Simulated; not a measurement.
# Pd2Cl4, r2SCAN: a self-consistent calculation at fixed positions

Program: an electronic-structure code (development build), plane waves with its own PAW datasets. The cell is strained, with displaced atoms. It was generated, and needn't be a real material.

## Input

Lengths are in Å, energies in eV and positions fractional. Keys for the starting density, mixing and convergence are left out.

```yaml
crystal:
  lattice:
    - [3.812781, -0.051179, -0.01065]
    - [-0.044865, 3.38027, -0.011252]
    - [-0.030748, -0.037057, 11.174941]
  atoms:
    - { symbol: Pd, position: [0.024254, 0.483454, 0.990536] }
    - { symbol: Pd, position: [0.475445, 0.035241, 0.50295] }
    - { symbol: Cl, position: [0.141532, 0.036154, 0.131687] }
    - { symbol: Cl, position: [0.300663, 0.534184, 0.610285] }
    - { symbol: Cl, position: [0.58448, 0.494555, 0.344937] }
    - { symbol: Cl, position: [0.790731, 0.987218, 0.862054] }
kpoints:
  mp_grid: { grid: [5, 5, 2], shift: [0.0, 0.0, 0.5] }
magnetization:
  spin_polarized: false
scf:
  occupations: { method: fermi_dirac }
  lower_state_search: "off"
hamiltonian:
  pseudopotentials: { kind: paw }
  xc: r2scan
basis:
  ecutwfc: 500
```

## Result

- Free energy: -18308.6389 eV per cell, -3051.4398 eV per atom (its zero depends on the PAW datasets)
- Energy extrapolated to zero smearing: -18308.6366 eV per cell
- Valence electrons: 64
- k-points at the start of the run: 25
- Spin: not polarised

Electrons near each atom are the smooth valence density's integral over a sphere (radii in Å: Pd 1.40, Cl 1.28). The spheres may overlap, only waves up to 11 Å⁻¹ are summed, and the values aren't ionic charges.

| Atom | Electrons |
|---|---|
| Pd 1 | 17.25 |
| Pd 2 | 17.44 |
| Cl 3 | 6.23 |
| Cl 4 | 6.43 |
| Cl 5 | 6.16 |
| Cl 6 | 6.21 |

Long-wave Fourier components of the smooth valence density, as the integral over the cell of the density times exp(-iG·r), in electrons:

| h k l | d, Å | Re | Im |
|---|---|---|---|
| 0 0 1 | 11.175 | -0.06 | 0.25 |
| 0 0 2 | 5.587 | 28.6 | 0.97 |
| 1 0 0 | 3.812 | -1.29 | -5.20 |
| 0 0 3 | 3.725 | -0.95 | 5.53 |
| 1 0 -1 | 3.614 | 32.4 | 0.84 |
| 1 0 1 | 3.601 | 30.2 | 3.93 |
| 0 1 0 | 3.379 | -0.26 | -3.99 |
| 0 1 -1 | 3.241 | -12.7 | 0.03 |
| 0 1 1 | 3.229 | -15.4 | 0.91 |
| 1 0 -2 | 3.157 | 11.7 | -4.02 |
| 1 0 2 | 3.140 | -10.6 | -6.59 |
| 0 1 -2 | 2.900 | -0.15 | -1.85 |
| 0 1 2 | 2.883 | -0.48 | -5.07 |
| 0 0 4 | 2.794 | 10.4 | -2.06 |

This state isn't known to be the ground state.
